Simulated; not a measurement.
# Zn2P2Ca, PBE: a self-consistent calculation at fixed positions

Program: an electronic-structure code (development build), plane waves with its own PAW datasets. The cell is a slab in vacuum. It was generated, and needn't be a real material.

## Input

Lengths are in Å, energies in eV and positions fractional. Keys for the starting density, mixing and convergence are left out.

```yaml
crystal:
  lattice:
    - [3.9972, 0.0, 0.0]
    - [-0.002513, 6.737387, 0.0]
    - [0.0, 0.0, 19.36030219]
  atoms:
    - { symbol: Zn, position: [0.555481, 0.624258, 0.49709202] }
    - { symbol: Zn, position: [0.122833, 0.347123, 0.55714079] }
    - { symbol: P, position: [0.530023, 0.275358, 0.51669572] }
    - { symbol: P, position: [0.131748, 0.777435, 0.56095727] }
    - { symbol: Ca, position: [0.09085, 0.009983, 0.43904273] }
kpoints:
  mp_grid: { grid: [5, 3, 1], shift: [0.0, 0.5, 0.0] }
magnetization:
  spin_polarized: false
scf:
  occupations: { method: fermi_dirac }
  lower_state_search: "off"
hamiltonian:
  pseudopotentials: { kind: paw }
  xc: pbe
efield:
  axis: 3
  dipole_correction: true
  amplitude: -0.236
basis:
  ecutwfc: 420
```

## Result

- Free energy: -9964.2093 eV per cell, -1992.8419 eV per atom (its zero depends on the PAW datasets)
- Energy extrapolated to zero smearing: -9964.1638 eV per cell
- Valence electrons: 44
- k-points at the start of the run: 8
- Spin: not polarised

Electrons near each atom are the smooth valence density's integral over a sphere (radii in Å: Zn 1.40, P 1.39, Ca 1.40). The spheres may overlap, only waves up to 11 Å⁻¹ are summed, and the values aren't ionic charges.

| Atom | Electrons |
|---|---|
| Zn 1 | 11.24 |
| Zn 2 | 11.62 |
| P 3 | 5.02 |
| P 4 | 4.19 |
| Ca 5 | 8.38 |

Long-wave Fourier components of the smooth valence density, as its integral over the cell times exp(-iG·r), in electrons:

| h k l | d, Å | Re | Im |
|---|---|---|---|
| 0 0 1 | 19.360 | -41.5 | 2.78 |
| 0 0 2 | 9.680 | 34.7 | -5.04 |
| 0 1 0 | 6.737 | -5.60 | -1.71 |
| 0 0 3 | 6.453 | -25.3 | 6.34 |
| 0 1 1 | 6.363 | 7.77 | -3.45 |
| 0 1 -1 | 6.363 | 3.88 | 6.23 |
| 0 1 2 | 5.530 | -10.1 | 8.28 |
| 0 1 -2 | 5.530 | -2.64 | -9.14 |
| 0 0 4 | 4.840 | 15.5 | -6.56 |
| 0 1 3 | 4.660 | 12.3 | -12.1 |
| 0 1 -3 | 4.660 | 1.80 | 9.82 |
| 1 0 0 | 3.997 | 2.46 | -8.63 |
| 0 1 4 | 3.931 | -13.6 | 14.5 |
| 0 1 -4 | 3.931 | -1.32 | -8.17 |

This state isn't known to be the ground state.
